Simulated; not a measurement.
# O2SeLa2, Hartree-Fock: a self-consistent calculation at fixed positions

Program: an electronic-structure code (development build), plane waves with its own PAW datasets. The cell is a known structure type with other elements put in, at an estimated volume. It was generated, and needn't be a real material.

## Input

Lengths are in Å, energies in eV and positions fractional. Keys for the starting density, mixing and convergence are left out.

```yaml
crystal:
  lattice:
    - [4.016748, 0.0, 0.0]
    - [-2.008374, 3.478611, 0.0]
    - [0.0, 0.0, 7.089828]
  atoms:
    - { symbol: O, position: [0.3333, 0.6667, 0.62] }
    - { symbol: O, position: [0.6667, 0.3333, 0.38] }
    - { symbol: Se, position: [0.0, 0.0, 0.0] }
    - { symbol: La, position: [0.3333, 0.6667, 0.29] }
    - { symbol: La, position: [0.6667, 0.3333, 0.71] }
kpoints:
  mp_grid: { grid: [3, 3, 2], shift: [0, 0, 0] }
magnetization:
  spin_polarized: false
scf:
  occupations: { method: cold, width: 0.1413 }
hamiltonian:
  pseudopotentials: { kind: paw }
  xc: hf
basis:
  ecutwfc: 420
```

## Result

The hybrid ran on the mesh above. Its free energy and density were then corrected to a 5×5×3 mesh, by adding the change that a PBE run showed between the two meshes.

- Free energy: -18919.4247 eV per cell, -3783.8849 eV per atom (its zero depends on the PAW datasets)
- Valence electrons: 50
- k-points at the start of the run: 8
- Spin: not polarised

Electrons near each atom are the smooth valence density's integral over a sphere (radii in Å: O 0.95, Se 1.40, La 1.40). The spheres may overlap, only waves up to 11 Å⁻¹ are summed, and the values aren't ionic charges.

| Atom | Electrons |
|---|---|
| O 1 | 5.88 |
| O 2 | 5.88 |
| Se 3 | 15.33 |
| La 4 | 8.10 |
| La 5 | 8.10 |

Long-wave Fourier components of the smooth valence density, as its integral over the cell times exp(-iG·r), in electrons:

| h k l | d, Å | Re | Im |
|---|---|---|---|
| 0 0 1 | 7.090 | 2.12 | 0.00 |
| 0 0 2 | 3.545 | 3.95 | 0.00 |
| 0 1 0 | 3.479 | 1.88 | 0.00 |
| 1 0 0 | 3.479 | 1.88 | 0.00 |
| 1 -1 0 | 3.479 | 1.87 | 0.00 |
| 0 1 1 | 3.123 | 17.3 | 0.00 |
| 0 1 -1 | 3.123 | 14.6 | 0.00 |
| 1 0 1 | 3.123 | 14.6 | 0.00 |
| 1 0 -1 | 3.123 | 17.3 | 0.00 |
| 1 -1 1 | 3.123 | 17.3 | 0.00 |
| 1 -1 -1 | 3.123 | 14.6 | 0.00 |
| 1 0 2 | 2.483 | 6.93 | 0.00 |
| 1 0 -2 | 2.483 | 16.3 | 0.00 |
| 0 1 2 | 2.483 | 16.3 | 0.00 |

This state isn't known to be the ground state.
